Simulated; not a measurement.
# CGeH3, r2SCAN: a self-consistent calculation at fixed positions

Program: an electronic-structure code (development build), plane waves with its own PAW datasets. The system is an isolated atom, molecule or cluster in a periodic box.

## Input

Lengths are in Å, energies in eV and positions fractional. Keys for the starting density, mixing and convergence are left out.

```yaml
crystal:
  lattice:
    - [10.64472, 0.0, 0.0]
    - [0.0, 10.084034, 0.0]
    - [0.0, 0.0, 9.567444]
  atoms:
    - { symbol: C, position: [0.434156585, 0.623906345, 0.447810888], spin: 1.0 }
    - { symbol: Ge, position: [0.534195925, 0.53274982, 0.532277165], spin: 0.0 }
    - { symbol: H, position: [0.362527009, 0.566752522, 0.378956597], spin: 0.0 }
    - { symbol: H, position: [0.532796567, 0.376093655, 0.532943121], spin: 0.0 }
    - { symbol: H, position: [0.637472991, 0.596177371, 0.621043403], spin: 0.0 }
kpoints:
  mp_grid: { grid: [1, 1, 1], shift: [0.0, 0.0, 0.0] }
magnetization:
  spin_polarized: true
scf:
  occupations: { method: gaussian, width: 0.063 }
hamiltonian:
  pseudopotentials: { kind: paw }
  xc: r2scan
basis:
  ecutwfc: 500
```

## Result

- Free energy: -4596.8719 eV per cell, -919.3744 eV per atom (its zero depends on the PAW datasets)
- Energy extrapolated to zero smearing: -4596.8719 eV per cell
- Valence electrons: 21
- k-points at the start of the run: 1
- Spin: collinear
- Total spin moment of the cell: about 1.0 μB

Electrons near each atom are the smooth valence density's integral over a sphere (radii in Å: C 1.06, Ge 1.40, H 0.66). The spheres may overlap, only waves up to 11 Å⁻¹ are summed, and the values aren't ionic charges. The spin moments are the program's own, from other spheres that don't overlap.

| Atom | Electrons | Spin moment, μB |
|---|---|---|
| C 1 | 3.95 | 0.24 |
| Ge 2 | 13.88 | 0.00 |
| H 3 | 0.78 | 0.00 |
| H 4 | 0.64 | 0.07 |
| H 5 | 0.68 | 0.00 |

Long-wave Fourier components of the smooth valence density, as its integral over the cell times exp(-iG·r), in electrons:

| h k l | d, Å | Re | Im |
|---|---|---|---|
| 1 0 0 | 10.645 | -18.9 | 1.49 |
| 0 1 0 | 10.084 | -18.2 | 5.79 |
| 0 0 1 | 9.567 | -19.0 | 1.65 |
| 1 1 0 | 7.321 | 16.9 | -6.68 |
| 1 -1 0 | 7.321 | 15.9 | 3.24 |
| 1 0 1 | 7.116 | 15.3 | -3.05 |
| 1 0 -1 | 7.116 | 19.2 | 0.16 |
| 0 1 1 | 6.941 | 16.8 | -6.85 |
| 0 1 -1 | 6.941 | 16.2 | -3.28 |
| 1 1 1 | 5.814 | -14.2 | 6.95 |
| 1 1 -1 | 5.814 | -16.9 | 5.15 |
| 1 -1 1 | 5.814 | -12.7 | -0.18 |
| 1 -1 -1 | 5.814 | -16.5 | -5.30 |
| 2 0 0 | 5.322 | 13.9 | -2.91 |

This state isn't known to be the ground state.
